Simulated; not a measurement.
# F6Cr2K2, a composed functional: a self-consistent calculation at fixed positions

Program: an electronic-structure code (development build), plane waves with its own PAW datasets. The cell is strained, with displaced atoms. It was generated, and needn't be a real material.

## Input

Lengths are in Å, energies in eV and positions fractional. Keys for the starting density, mixing and convergence are left out.

```yaml
crystal:
  lattice:
    - [-2.934614, 3.015013, 3.910216]
    - [3.067292, -3.019982, 4.014067]
    - [2.910299, 2.995668, -3.913965]
  atoms:
    - { symbol: F, position: [0.762217, 0.252553, 0.533208] }
    - { symbol: F, position: [0.233595, 0.761155, 0.495382] }
    - { symbol: Cr, position: [0.520073, 4.3e-05, 0.487493] }
    - { symbol: Cr, position: [0.986377, 0.490154, 0.476688] }
    - { symbol: K, position: [0.26582, 0.214458, 0.972059] }
    - { symbol: K, position: [0.727724, 0.750567, 0.010365] }
    - { symbol: F, position: [0.757735, 0.206411, 0.976878] }
    - { symbol: F, position: [0.256278, 0.27461, 0.513535] }
    - { symbol: F, position: [0.238631, 0.734553, 0.989567] }
    - { symbol: F, position: [0.773785, 0.751987, 0.523319] }
kpoints:
  mp_grid: { grid: [4, 4, 4], shift: [0.5, 0.0, 0.0] }
magnetization:
  spin_polarized: false
scf:
  occupations: { method: fermi_dirac }
  lower_state_search: "off"
hamiltonian:
  pseudopotentials: { kind: paw }
  xc: { exchange: { rpbe: 0.57, pbe: 0.43 }, correlation: pbe }
basis:
  ecutwfc: 420
```

## Result

- Free energy: -14701.8520 eV per cell, -1470.1852 eV per atom (its zero depends on the PAW datasets)
- Energy extrapolated to zero smearing: -14701.6141 eV per cell
- Valence electrons: 88
- k-points at the start of the run: 32
- Spin: not polarised

Electrons near each atom are the smooth valence density's integral over a sphere (radii in Å: F 0.96, Cr 1.40, K 1.40). The spheres may overlap, only waves up to 11 Å⁻¹ are summed, and the values aren't ionic charges.

| Atom | Electrons |
|---|---|
| F 1 | 6.78 |
| F 2 | 6.73 |
| Cr 3 | 13.64 |
| Cr 4 | 13.44 |
| K 5 | 7.84 |
| K 6 | 7.84 |
| F 7 | 6.71 |
| F 8 | 6.70 |
| F 9 | 6.70 |
| F 10 | 6.72 |

Long-wave Fourier components of the smooth valence density, as its integral over the cell times exp(-iG·r), in electrons:

| h k l | d, Å | Re | Im |
|---|---|---|---|
| 0 1 0 | 4.849 | 2.13 | -0.24 |
| 0 1 -1 | 4.790 | -0.03 | -0.08 |
| 1 0 0 | 4.786 | 1.05 | 2.31 |
| 1 0 -1 | 4.695 | -2.12 | -1.57 |
| 1 -1 0 | 4.255 | -21.8 | 1.33 |
| 0 0 1 | 4.220 | -21.6 | 2.09 |
| 1 1 -1 | 3.961 | 21.4 | -3.49 |
| 1 -1 1 | 3.005 | 17.6 | 2.59 |
| 1 -1 -1 | 2.987 | 17.3 | -0.99 |
| 0 2 -1 | 2.935 | -17.2 | -4.02 |
| 1 1 0 | 2.922 | -17.3 | 2.26 |
| 2 0 -1 | 2.864 | -16.0 | 4.22 |
| 1 1 -2 | 2.856 | -16.6 | 4.55 |
| 1 -2 0 | 2.566 | -2.63 | 0.71 |

This state isn't known to be the ground state.
